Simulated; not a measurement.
# SH2, PBE: a self-consistent calculation at fixed positions

Program: an electronic-structure code (development build), plane waves with its own PAW datasets. The system is an isolated atom, molecule or cluster in a periodic box.

## Input

Lengths are in Å, energies in eV and positions fractional. Keys for the starting density, mixing and convergence are left out.

```yaml
crystal:
  lattice:
    - [10.747855, 0.0, 0.0]
    - [0.0, 10.761349, 0.0]
    - [0.0, 0.0, 11.293249]
  atoms:
    - { symbol: S, position: [0.511153667, 0.550189635, 0.524690928] }
    - { symbol: H, position: [0.54962492, 0.482744345, 0.428624757] }
    - { symbol: H, position: [0.45037508, 0.449810365, 0.571375243] }
kpoints:
  mp_grid: { grid: [1, 1, 1], shift: [0.0, 0.0, 0.0] }
magnetization:
  spin_polarized: false
scf:
  occupations: { method: fermi_dirac }
  lower_state_search: "off"
hamiltonian:
  pseudopotentials: { kind: paw }
  xc: pbe
basis:
  ecutwfc: 420
```

## Result

- Free energy: -934.0879 eV per cell, -311.3626 eV per atom (its zero depends on the PAW datasets)
- Energy extrapolated to zero smearing: -934.0879 eV per cell
- Valence electrons: 8
- k-points at the start of the run: 1
- Spin: not polarised

Electrons near each atom are the smooth valence density's integral over a sphere (radii in Å: S 1.32, H 0.66). The spheres may overlap, only waves up to 11 Å⁻¹ are summed, and the values aren't ionic charges.

| Atom | Electrons |
|---|---|
| S 1 | 5.57 |
| H 2 | 0.73 |
| H 3 | 0.73 |

Long-wave Fourier components of the smooth valence density, as its integral over the cell times exp(-iG·r), in electrons:

| h k l | d, Å | Re | Im |
|---|---|---|---|
| 0 0 1 | 11.293 | -7.34 | 0.90 |
| 0 1 0 | 10.761 | -7.20 | 1.44 |
| 1 0 0 | 10.748 | -7.40 | 0.40 |
| 0 1 1 | 7.791 | 6.43 | -2.14 |
| 0 1 -1 | 7.791 | 6.79 | -0.56 |
| 1 0 1 | 7.786 | 6.88 | -1.20 |
| 1 0 -1 | 7.786 | 6.71 | 0.47 |
| 1 1 0 | 7.605 | 6.53 | -1.71 |
| 1 -1 0 | 7.605 | 6.80 | 0.95 |
| 1 1 1 | 6.308 | -5.93 | 2.25 |
| 1 1 -1 | 6.308 | -6.07 | 0.94 |
| 1 -1 1 | 6.308 | -6.49 | -0.12 |
| 1 -1 -1 | 6.308 | -5.99 | -1.71 |
| 0 0 2 | 5.647 | 5.65 | -1.48 |

This state isn't known to be the ground state.
